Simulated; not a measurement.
# Ge2Mn2Ca, PBE: a self-consistent calculation at fixed positions

Program: an electronic-structure code (development build), plane waves with its own PAW datasets. The cell is disordered. It was generated, and needn't be a real material.

## Input

Lengths are in Å, energies in eV and positions fractional. Keys for the starting density, mixing and convergence are left out.

```yaml
crystal:
  lattice:
    - [4.873244, -0.232248, 0.003957]
    - [1.996576, 4.033648, -0.349561]
    - [-1.030272, -0.236653, 5.02931]
  atoms:
    - { symbol: Ge, position: [0.277411, 0.781618, 0.235745] }
    - { symbol: Ge, position: [0.94311, 0.091632, 0.592161] }
    - { symbol: Mn, position: [0.004895, 0.365347, 0.09096] }
    - { symbol: Mn, position: [0.644026, 0.014647, 0.116314] }
    - { symbol: Ca, position: [0.33574, 0.45124, 0.699242] }
kpoints:
  mp_grid: { grid: [4, 5, 4], shift: [0.5, 0.5, 0.5] }
magnetization:
  spin_polarized: false
scf:
  occupations: { method: fermi_dirac }
  lower_state_search: "off"
hamiltonian:
  pseudopotentials: { kind: paw }
  xc: pbe
basis:
  ecutwfc: 420
```

## Result

- Free energy: -18201.7338 eV per cell, -3640.3468 eV per atom (its zero depends on the PAW datasets)
- Energy extrapolated to zero smearing: -18201.5754 eV per cell
- Valence electrons: 68
- k-points at the start of the run: 40
- Spin: not polarised

Electrons near each atom are the smooth valence density's integral over a sphere (radii in Å: Ge 1.40, Mn 1.40, Ca 1.40). The spheres may overlap, only waves up to 11 Å⁻¹ are summed, and the values aren't ionic charges.

| Atom | Electrons |
|---|---|
| Ge 1 | 12.97 |
| Ge 2 | 12.93 |
| Mn 3 | 14.28 |
| Mn 4 | 14.18 |
| Ca 5 | 8.57 |

Long-wave Fourier components of the smooth valence density, as its integral over the cell times exp(-iG·r), in electrons:

| h k l | d, Å | Re | Im |
|---|---|---|---|
| 0 0 1 | 4.988 | 9.18 | -13.7 |
| 1 0 0 | 4.436 | 9.86 | -4.18 |
| 0 1 0 | 4.098 | 8.96 | -7.43 |
| 1 1 0 | 3.800 | 7.81 | 1.53 |
| 1 0 -1 | 3.549 | -1.65 | 1.33 |
| 1 1 -1 | 3.450 | -12.7 | -5.74 |
| 0 1 -1 | 3.411 | -13.0 | 4.73 |
| 1 0 1 | 3.122 | -4.29 | 6.31 |
| 0 1 1 | 2.967 | 5.97 | -7.23 |
| 1 1 1 | 2.723 | -21.9 | 4.57 |
| 1 -1 0 | 2.569 | -12.2 | 23.9 |
| 0 0 2 | 2.494 | -3.98 | -29.6 |
| 1 1 -2 | 2.362 | -10.0 | -3.88 |
| 2 1 0 | 2.353 | -1.87 | -23.4 |

This state isn't known to be the ground state.
